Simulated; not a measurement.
# NiV2B2, r2SCAN: a self-consistent calculation at fixed positions

Program: an electronic-structure code (development build), plane waves with its own PAW datasets. The cell is a known structure type with other elements put in, at an estimated volume. It was generated, and needn't be a real material.

## Input

Lengths are in Å, energies in eV and positions fractional. Keys for the starting density, mixing and convergence are left out.

```yaml
crystal:
  lattice:
    - [0.0, 0.0, 3.091327]
    - [3.436428, -2.211563, 1.545664]
    - [3.436428, 2.211563, -1.545664]
  atoms:
    - { symbol: Ni, position: [0.0, 0.0, 0.0] }
    - { symbol: V, position: [0.5, 0.7, 0.7] }
    - { symbol: V, position: [0.5, 0.3, 0.3] }
    - { symbol: B, position: [0.8, 0.7, 0.3] }
    - { symbol: B, position: [0.2, 0.3, 0.7] }
kpoints:
  mp_grid: { grid: [7, 5, 5], shift: [0.5, 0.5, 0.5] }
magnetization:
  spin_polarized: false
scf:
  occupations: { method: fermi_dirac, width: 0.0333 }
  lower_state_search: "off"
hamiltonian:
  pseudopotentials: { kind: paw }
  xc: r2scan
basis:
  ecutwfc: 500
```

## Result

- Free energy: -11995.8688 eV per cell, -2399.1738 eV per atom (its zero depends on the PAW datasets)
- Energy extrapolated to zero smearing: -11995.8646 eV per cell
- Valence electrons: 50
- k-points at the start of the run: 54
- Spin: not polarised

Electrons near each atom are the smooth valence density's integral over a sphere (radii in Å: Ni 1.38, V 1.40, B 1.15). The spheres may overlap, only waves up to 11 Å⁻¹ are summed, and the values aren't ionic charges.

| Atom | Electrons |
|---|---|
| Ni 1 | 18.67 |
| V 2 | 12.65 |
| V 3 | 12.65 |
| B 4 | 3.28 |
| B 5 | 3.28 |

Long-wave Fourier components of the smooth valence density, as its integral over the cell times exp(-iG·r), in electrons:

| h k l | d, Å | Re | Im |
|---|---|---|---|
| 0 0 1 | 3.719 | 7.80 | 0.00 |
| 0 1 0 | 3.719 | 7.80 | 0.00 |
| 0 1 1 | 3.436 | 3.02 | 0.00 |
| 1 0 -1 | 2.819 | 15.6 | 0.00 |
| 1 1 0 | 2.819 | 15.6 | 0.00 |
| 1 0 0 | 2.534 | -1.36 | 0.00 |
| 1 1 -1 | 2.534 | -1.37 | 0.00 |
| 0 1 -1 | 2.212 | 22.8 | 0.00 |
| 1 1 1 | 2.039 | 20.2 | 0.00 |
| 1 -1 -1 | 2.039 | 20.2 | 0.00 |
| 1 0 -2 | 2.039 | 20.2 | 0.00 |
| 1 2 0 | 2.039 | 20.2 | 0.00 |
| 0 1 2 | 2.034 | 19.5 | 0.00 |
| 0 2 1 | 2.034 | 19.5 | 0.00 |

This state isn't known to be the ground state.
